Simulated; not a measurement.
# Ti2As2F2, a composed functional: a self-consistent calculation at fixed positions

Program: an electronic-structure code (development build), plane waves with its own PAW datasets. The cell is a known structure type with other elements put in, at an estimated volume. It was generated, and needn't be a real material.

## Input

Lengths are in Å, energies in eV and positions fractional. Keys for the starting density, mixing and convergence are left out.

```yaml
crystal:
  lattice:
    - [0.0, 4.64856, 0.0]
    - [3.164219, 0.0, 0.0]
    - [1.58211, 2.32428, -5.665131]
  atoms:
    - { symbol: Ti, position: [0.11847, 0.61847, 0.76306] }
    - { symbol: Ti, position: [0.88153, 0.38153, 0.23694] }
    - { symbol: As, position: [0.25672, 0.0, 0.0] }
    - { symbol: As, position: [0.74328, 0.0, 0.0] }
    - { symbol: F, position: [0.29073, 0.29073, 0.41854] }
    - { symbol: F, position: [0.70927, 0.70927, 0.58146] }
kpoints:
  mp_grid: { grid: [4, 6, 3], shift: [0.0, 0.5, 0.0] }
magnetization:
  spin_polarized: false
scf:
  occupations: { method: methfessel_paxton, width: 0.0228 }
  lower_state_search: "off"
hamiltonian:
  pseudopotentials: { kind: paw }
  xc:
    exchange: { pbe: { weight: 1.0, kappa: 1.119, mu: 0.1726 } }
    correlation: { pbe: { weight: 1.0, beta: 0.0842 } }
basis:
  ecutwfc: 420
```

## Result

- Free energy: -16240.2481 eV per cell, -2706.7080 eV per atom (its zero depends on the PAW datasets)
- Energy extrapolated to zero smearing: -16240.2480 eV per cell
- Valence electrons: 68
- k-points at the start of the run: 36
- Spin: not polarised

Electrons near each atom are the smooth valence density's integral over a sphere (radii in Å: Ti 1.40, As 1.40, F 0.96). The spheres may overlap, only waves up to 11 Å⁻¹ are summed, and the values aren't ionic charges.

| Atom | Electrons |
|---|---|
| Ti 1 | 11.25 |
| Ti 2 | 11.25 |
| As 3 | 14.89 |
| As 4 | 14.89 |
| F 5 | 6.64 |
| F 6 | 6.64 |

Long-wave Fourier components of the smooth valence density, as its integral over the cell times exp(-iG·r), in electrons:

| h k l | d, Å | Re | Im |
|---|---|---|---|
| 0 0 1 | 5.665 | 16.8 | 0.00 |
| 1 0 0 | 4.301 | 9.41 | 0.00 |
| 1 0 1 | 4.301 | 9.41 | 0.00 |
| 0 1 0 | 3.048 | 6.73 | 0.00 |
| 0 1 1 | 3.048 | 6.73 | 0.00 |
| 1 0 2 | 2.931 | -1.79 | 0.00 |
| 1 0 -1 | 2.931 | -1.79 | 0.00 |
| 0 0 2 | 2.833 | 11.1 | 0.00 |
| 1 1 1 | 2.616 | -3.65 | 0.00 |
| 1 -1 0 | 2.616 | -3.65 | 0.00 |
| 0 1 2 | 2.425 | 30.9 | 0.00 |
| 0 1 -1 | 2.425 | 30.9 | 0.00 |
| 1 1 0 | 2.375 | -9.93 | 0.00 |
| 1 1 2 | 2.375 | -9.93 | 0.00 |

This state isn't known to be the ground state.
